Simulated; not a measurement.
# BPb4, a composed functional: a self-consistent calculation at fixed positions

Program: an electronic-structure code (development build), plane waves with its own PAW datasets. The cell is a known structure type with other elements put in, at an estimated volume. It was generated, and needn't be a real material.

## Input

Lengths are in Å, energies in eV and positions fractional. Keys for the starting density, mixing and convergence are left out.

```yaml
crystal:
  lattice:
    - [-3.571695, 3.571695, 3.571695]
    - [3.571695, -3.571695, 3.571695]
    - [3.571695, 3.571695, -3.571695]
  atoms:
    - { symbol: B, position: [0.0, 0.0, 0.0] }
    - { symbol: Pb, position: [0.344, 0.344, 0.344] }
    - { symbol: Pb, position: [0.656, 0.0, 0.0] }
    - { symbol: Pb, position: [0.0, 0.0, 0.656] }
    - { symbol: Pb, position: [0.0, 0.656, 0.0] }
kpoints:
  mp_grid: { grid: [4, 4, 4], shift: [0.0, 0.0, 0.0] }
magnetization:
  spin_polarized: false
scf:
  occupations: { method: cold, width: 0.0589 }
  lower_state_search: "off"
hamiltonian:
  pseudopotentials: { kind: paw }
  xc:
    exchange: { pbe: { weight: 1.0, kappa: 0.457, mu: 0.1544 } }
    correlation: { pbe: { weight: 1.0, beta: 0.06 } }
basis:
  ecutwfc: 420
```

## Result

- Free energy: -47297.2844 eV per cell, -9459.4569 eV per atom (its zero depends on the PAW datasets)
- Energy extrapolated to zero smearing: -47297.2837 eV per cell
- Valence electrons: 59
- k-points at the start of the run: 8
- Spin: not polarised

Electrons near each atom are the smooth valence density's integral over a sphere (radii in Å: B 1.15, Pb 1.40). The spheres may overlap, only waves up to 11 Å⁻¹ are summed, and the values aren't ionic charges.

| Atom | Electrons |
|---|---|
| B 1 | 3.28 |
| Pb 2 | 12.06 |
| Pb 3 | 12.06 |
| Pb 4 | 12.06 |
| Pb 5 | 12.06 |

Long-wave Fourier components of the smooth valence density, as its integral over the cell times exp(-iG·r), in electrons:

| h k l | d, Å | Re | Im |
|---|---|---|---|
| 0 0 1 | 5.051 | 12.0 | 0.00 |
| 0 1 0 | 5.051 | 12.0 | 0.00 |
| 0 1 -1 | 5.051 | 12.0 | 0.00 |
| 1 0 0 | 5.051 | 12.0 | 0.00 |
| 1 0 -1 | 5.051 | 12.0 | 0.00 |
| 1 -1 0 | 5.051 | 12.0 | 0.00 |
| 1 1 -1 | 3.572 | -17.7 | 0.00 |
| 1 -1 1 | 3.572 | -17.7 | 0.00 |
| 1 -1 -1 | 3.572 | -17.7 | 0.00 |
| 0 1 1 | 2.916 | -2.09 | 18.6 |
| 0 1 -2 | 2.916 | -2.09 | 18.6 |
| 0 2 -1 | 2.916 | -2.09 | -18.6 |
| 1 0 1 | 2.916 | -2.09 | 18.6 |
| 1 0 -2 | 2.916 | -2.09 | 18.6 |

This state isn't known to be the ground state.
